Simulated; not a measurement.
# Si4Nb4Ir3, RPBE: a self-consistent calculation at fixed positions

Program: an electronic-structure code (development build), plane waves with its own PAW datasets. The cell is a crystal's, with a point defect. It was generated, and needn't be a real material.

## Input

Lengths are in Å, energies in eV and positions fractional. Keys for the starting density, mixing and convergence are left out.

```yaml
crystal:
  lattice:
    - [6.277989, -0.149819, -0.005153]
    - [-0.088657, 3.751868, 0.020445]
    - [-0.005848, 0.039206, 7.268377]
  atoms:
    - { symbol: Si, position: [0.718678, 0.249247, 0.382105] }
    - { symbol: Si, position: [0.767927, 0.728251, 0.877265] }
    - { symbol: Si, position: [0.225934, 0.271998, 0.120042] }
    - { symbol: Si, position: [0.281567, 0.746299, 0.612443] }
    - { symbol: Nb, position: [0.969443, 0.246719, 0.682148] }
    - { symbol: Nb, position: [0.502346, 0.744844, 0.145283] }
    - { symbol: Nb, position: [0.470659, 0.293311, 0.825318] }
    - { symbol: Nb, position: [0.034468, 0.752904, 0.329544] }
    - { symbol: Ir, position: [0.329534, 0.230367, 0.430047] }
    - { symbol: Ir, position: [0.145835, 0.741909, 0.96011] }
    - { symbol: Ir, position: [0.657306, 0.739574, 0.553407] }
kpoints:
  mp_grid: { grid: [3, 5, 3], shift: [0.0, 0.5, 0.5] }
magnetization:
  spin_polarized: false
scf:
  occupations: { method: fermi_dirac }
  lower_state_search: "off"
hamiltonian:
  pseudopotentials: { kind: paw }
  xc: rpbe
basis:
  ecutwfc: 420
```

## Result

- Free energy: -56643.5419 eV per cell, -5149.4129 eV per atom (its zero depends on the PAW datasets)
- Energy extrapolated to zero smearing: -56643.4190 eV per cell
- Valence electrons: 119
- k-points at the start of the run: 23
- Spin: not polarised

Electrons near each atom are the smooth valence density's integral over a sphere (radii in Å: Si 1.40, Nb 1.40, Ir 1.40). The spheres may overlap, only waves up to 11 Å⁻¹ are summed, and the values aren't ionic charges.

| Atom | Electrons |
|---|---|
| Si 1 | 4.14 |
| Si 2 | 3.88 |
| Si 3 | 4.59 |
| Si 4 | 4.36 |
| Nb 5 | 11.36 |
| Nb 6 | 11.50 |
| Nb 7 | 11.48 |
| Nb 8 | 11.46 |
| Ir 9 | 16.54 |
| Ir 10 | 16.48 |
| Ir 11 | 16.50 |

Long-wave Fourier components of the smooth valence density, as its integral over the cell times exp(-iG·r), in electrons:

| h k l | d, Å | Re | Im |
|---|---|---|---|
| 0 0 1 | 7.268 | -11.7 | 3.81 |
| 1 0 0 | 6.273 | -6.91 | -14.5 |
| 1 0 -1 | 4.752 | 11.4 | -12.6 |
| 1 0 1 | 4.746 | -5.05 | -8.96 |
| 0 1 0 | 3.748 | -2.75 | 12.2 |
| 0 0 2 | 3.634 | 11.1 | 6.76 |
| 0 1 1 | 3.346 | 8.53 | 8.19 |
| 0 1 -1 | 3.317 | -13.7 | 13.3 |
| 1 -1 0 | 3.287 | 10.1 | -6.21 |
| 1 1 0 | 3.152 | -6.05 | 4.21 |
| 1 0 -2 | 3.146 | -19.6 | -10.2 |
| 1 0 2 | 3.143 | 10.4 | -1.18 |
| 2 0 0 | 3.136 | 9.55 | -8.84 |
| 1 -1 -1 | 3.006 | -13.9 | -3.07 |

This state isn't known to be the ground state.
